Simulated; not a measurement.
# Ca4O4, PBE: a self-consistent calculation at fixed positions

Program: an electronic-structure code (development build), plane waves with its own PAW datasets. The cell is strained, with displaced atoms. It was generated, and needn't be a real material.

## Input

Lengths are in Å, energies in eV and positions fractional. Keys for the starting density, mixing and convergence are left out.

```yaml
crystal:
  lattice:
    - [-2.483233, 0.000597, 2.314187]
    - [2.446774, -4.728477, 2.276533]
    - [2.431748, 4.714646, 2.263897]
  atoms:
    - { symbol: Ca, position: [0.00067, 0.995488, 0.040634] }
    - { symbol: Ca, position: [0.965946, 0.528944, 0.527892] }
    - { symbol: Ca, position: [0.491787, 0.000637, 0.519328] }
    - { symbol: Ca, position: [0.500909, 0.477848, 0.003533] }
    - { symbol: O, position: [0.976643, 0.276734, 0.767365] }
    - { symbol: O, position: [0.994707, 0.73881, 0.243413] }
    - { symbol: O, position: [0.454686, 0.253207, 0.244688] }
    - { symbol: O, position: [0.435231, 0.757, 0.769755] }
kpoints:
  mp_grid: { grid: [5, 4, 4], shift: [0.5, 0.0, 0.0] }
magnetization:
  spin_polarized: false
scf:
  occupations: { method: fermi_dirac, width: 0.0643 }
  lower_state_search: "off"
hamiltonian:
  pseudopotentials: { kind: paw }
  xc: pbe
basis:
  ecutwfc: 420
```

## Result

- Free energy: -9549.9295 eV per cell, -1193.7412 eV per atom (its zero depends on the PAW datasets)
- Energy extrapolated to zero smearing: -9549.9295 eV per cell
- Valence electrons: 64
- k-points at the start of the run: 42
- Spin: not polarised

Electrons near each atom are the smooth valence density's integral over a sphere (radii in Å: Ca 1.40, O 0.95). The spheres may overlap, only waves up to 11 Å⁻¹ are summed, and the values aren't ionic charges.

| Atom | Electrons |
|---|---|
| Ca 1 | 8.87 |
| Ca 2 | 8.77 |
| Ca 3 | 8.66 |
| Ca 4 | 8.88 |
| O 5 | 5.70 |
| O 6 | 5.70 |
| O 7 | 5.70 |
| O 8 | 5.70 |

Long-wave Fourier components of the smooth valence density, as its integral over the cell times exp(-iG·r), in electrons:

| h k l | d, Å | Re | Im |
|---|---|---|---|
| 0 1 0 | 5.446 | -1.05 | 0.58 |
| 0 0 1 | 5.425 | 1.74 | 0.08 |
| 0 1 -1 | 4.721 | -0.15 | 0.29 |
| 1 0 0 | 3.386 | 0.43 | -1.46 |
| 0 1 1 | 3.324 | -0.58 | -3.53 |
| 1 -1 0 | 2.954 | -1.81 | -3.95 |
| 1 0 -1 | 2.950 | 0.16 | -0.19 |
| 0 2 -1 | 2.849 | 0.63 | 3.61 |
| 0 1 -2 | 2.840 | 0.25 | 2.24 |
| 1 1 0 | 2.803 | -0.13 | 0.53 |
| 1 0 1 | 2.800 | -0.18 | -1.84 |
| 1 -1 1 | 2.752 | 3.94 | -5.30 |
| 1 1 -1 | 2.751 | 3.97 | 0.58 |
| 0 2 0 | 2.723 | 3.50 | 1.20 |

This state isn't known to be the ground state.
